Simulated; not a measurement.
# B6Ru3Lu2, PBEsol: a self-consistent calculation at fixed positions

Program: an electronic-structure code (development build), plane waves with its own PAW datasets. The cell is a known structure type with other elements put in, at an estimated volume. It was generated, and needn't be a real material.

## Input

Lengths are in Å, energies in eV and positions fractional. Keys for the starting density, mixing and convergence are left out.

```yaml
crystal:
  lattice:
    - [3.88518333, 4.39183585, 0.0]
    - [3.88518333, -4.39183585, 0.0]
    - [0.0, 0.0, -3.50226589]
  atoms:
    - { symbol: B, position: [0.391, 0.077, 0.5] }
    - { symbol: B, position: [0.609, 0.923, 0.5] }
    - { symbol: B, position: [0.077, 0.391, 0.5] }
    - { symbol: B, position: [0.923, 0.609, 0.5] }
    - { symbol: Ru, position: [0.0, 0.0, 0.5] }
    - { symbol: B, position: [0.376, 0.376, 0.5] }
    - { symbol: B, position: [0.624, 0.624, 0.5] }
    - { symbol: Ru, position: [0.223, 0.223, 0.0] }
    - { symbol: Ru, position: [0.777, 0.777, 0.0] }
    - { symbol: Lu, position: [0.2768, 0.7232, 0.0] }
    - { symbol: Lu, position: [0.7232, 0.2768, 0.0] }
kpoints:
  mp_grid: { grid: [3, 3, 5], shift: [0.0, 0.0, 0.5] }
magnetization:
  spin_polarized: false
scf:
  occupations: { method: fermi_dirac, width: 0.0113 }
  lower_state_search: "off"
hamiltonian:
  pseudopotentials: { kind: paw }
  xc: pbesol
basis:
  ecutwfc: 420
```

## Result

- Free energy: -47592.7880 eV per cell, -4326.6171 eV per atom (its zero depends on the PAW datasets)
- Energy extrapolated to zero smearing: -47592.7858 eV per cell
- Valence electrons: 116
- k-points at the start of the run: 12
- Spin: not polarised

Electrons near each atom are the smooth valence density's integral over a sphere (radii in Å: B 1.15, Ru 1.40, Lu 1.40). The spheres may overlap, only waves up to 11 Å⁻¹ are summed, and the values aren't ionic charges.

| Atom | Electrons |
|---|---|
| B 1 | 3.33 |
| B 2 | 3.33 |
| B 3 | 3.33 |
| B 4 | 3.33 |
| Ru 5 | 15.80 |
| B 6 | 3.35 |
| B 7 | 3.35 |
| Ru 8 | 15.95 |
| Ru 9 | 15.95 |
| Lu 10 | 23.07 |
| Lu 11 | 23.07 |

Long-wave Fourier components of the smooth valence density, as its integral over the cell times exp(-iG·r), in electrons:

| h k l | d, Å | Re | Im |
|---|---|---|---|
| 0 1 0 | 5.820 | 8.14 | 0.00 |
| 1 0 0 | 5.820 | 8.14 | 0.00 |
| 1 -1 0 | 4.392 | -0.38 | 0.00 |
| 1 1 0 | 3.885 | 21.3 | 0.00 |
| 0 0 1 | 3.502 | 38.1 | 0.00 |
| 0 1 1 | 3.001 | -10.5 | 0.00 |
| 0 1 -1 | 3.001 | -10.5 | 0.00 |
| 1 0 1 | 3.001 | -10.5 | 0.00 |
| 1 0 -1 | 3.001 | -10.5 | 0.00 |
| 0 2 0 | 2.910 | -38.0 | 0.00 |
| 2 0 0 | 2.910 | -38.0 | 0.00 |
| 1 -2 0 | 2.740 | 25.2 | 0.00 |
| 2 -1 0 | 2.740 | 25.2 | 0.00 |
| 1 -1 1 | 2.738 | -22.2 | 0.00 |

This state isn't known to be the ground state.
